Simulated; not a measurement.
# As2Na6, PBE: a self-consistent calculation at fixed positions

Program: an electronic-structure code (development build), plane waves with its own PAW datasets. The cell is disordered. It was generated, and needn't be a real material.

## Input

Lengths are in Å, energies in eV and positions fractional. Keys for the starting density, mixing and convergence are left out.

```yaml
crystal:
  lattice:
    - [5.06111, -1.49165, -0.778705]
    - [0.288088, 5.313699, 0.219438]
    - [0.471373, 0.102142, 6.073182]
  atoms:
    - { symbol: As, position: [0.84537, 0.514792, 0.449239] }
    - { symbol: As, position: [0.825805, 0.167784, 0.698903] }
    - { symbol: Na, position: [0.330172, 0.817067, 0.354683] }
    - { symbol: Na, position: [0.097544, 0.8273, 0.754597] }
    - { symbol: Na, position: [0.837658, 0.932056, 0.203147] }
    - { symbol: Na, position: [0.804819, 0.437148, 0.029475] }
    - { symbol: Na, position: [0.41502, 0.365014, 0.658016] }
    - { symbol: Na, position: [0.298807, 0.325494, 0.180761] }
kpoints:
  mp_grid: { grid: [4, 4, 3], shift: [0.0, 0.5, 0.5] }
magnetization:
  spin_polarized: false
scf:
  occupations: { method: fermi_dirac }
  lower_state_search: "off"
hamiltonian:
  pseudopotentials: { kind: paw }
  xc: pbe
basis:
  ecutwfc: 420
```

## Result

- Free energy: -18629.0101 eV per cell, -2328.6263 eV per atom (its zero depends on the PAW datasets)
- Energy extrapolated to zero smearing: -18628.9731 eV per cell
- Valence electrons: 84
- k-points at the start of the run: 24
- Spin: not polarised

Electrons near each atom are the smooth valence density's integral over a sphere (radii in Å: As 1.40, Na 1.40). The spheres may overlap, only waves up to 11 Å⁻¹ are summed, and the values aren't ionic charges.

| Atom | Electrons |
|---|---|
| As 1 | 14.29 |
| As 2 | 14.19 |
| Na 3 | 8.40 |
| Na 4 | 8.48 |
| Na 5 | 8.42 |
| Na 6 | 8.58 |
| Na 7 | 8.46 |
| Na 8 | 8.37 |

Long-wave Fourier components of the smooth valence density, as the integral over the cell of the density times exp(-iG·r), in electrons:

| h k l | d, Å | Re | Im |
|---|---|---|---|
| 0 0 1 | 6.068 | -12.5 | 0.46 |
| 1 0 0 | 5.175 | 13.6 | 13.5 |
| 0 1 0 | 5.173 | -8.46 | -8.57 |
| 1 -1 0 | 4.170 | -5.26 | -9.64 |
| 1 0 -1 | 4.069 | 4.08 | -5.68 |
| 0 1 1 | 4.028 | 14.3 | 0.84 |
| 0 1 -1 | 3.851 | -5.84 | -7.62 |
| 1 0 1 | 3.818 | -3.31 | 3.23 |
| 1 -1 -1 | 3.588 | 6.40 | 8.36 |
| 1 -1 1 | 3.303 | 8.44 | -1.23 |
| 1 1 0 | 3.299 | 11.7 | 1.33 |
| 0 0 2 | 3.034 | -14.7 | -10.4 |
| 1 1 -1 | 2.913 | 4.76 | -14.3 |
| 1 1 1 | 2.884 | -7.47 | 22.4 |

This state isn't known to be the ground state.
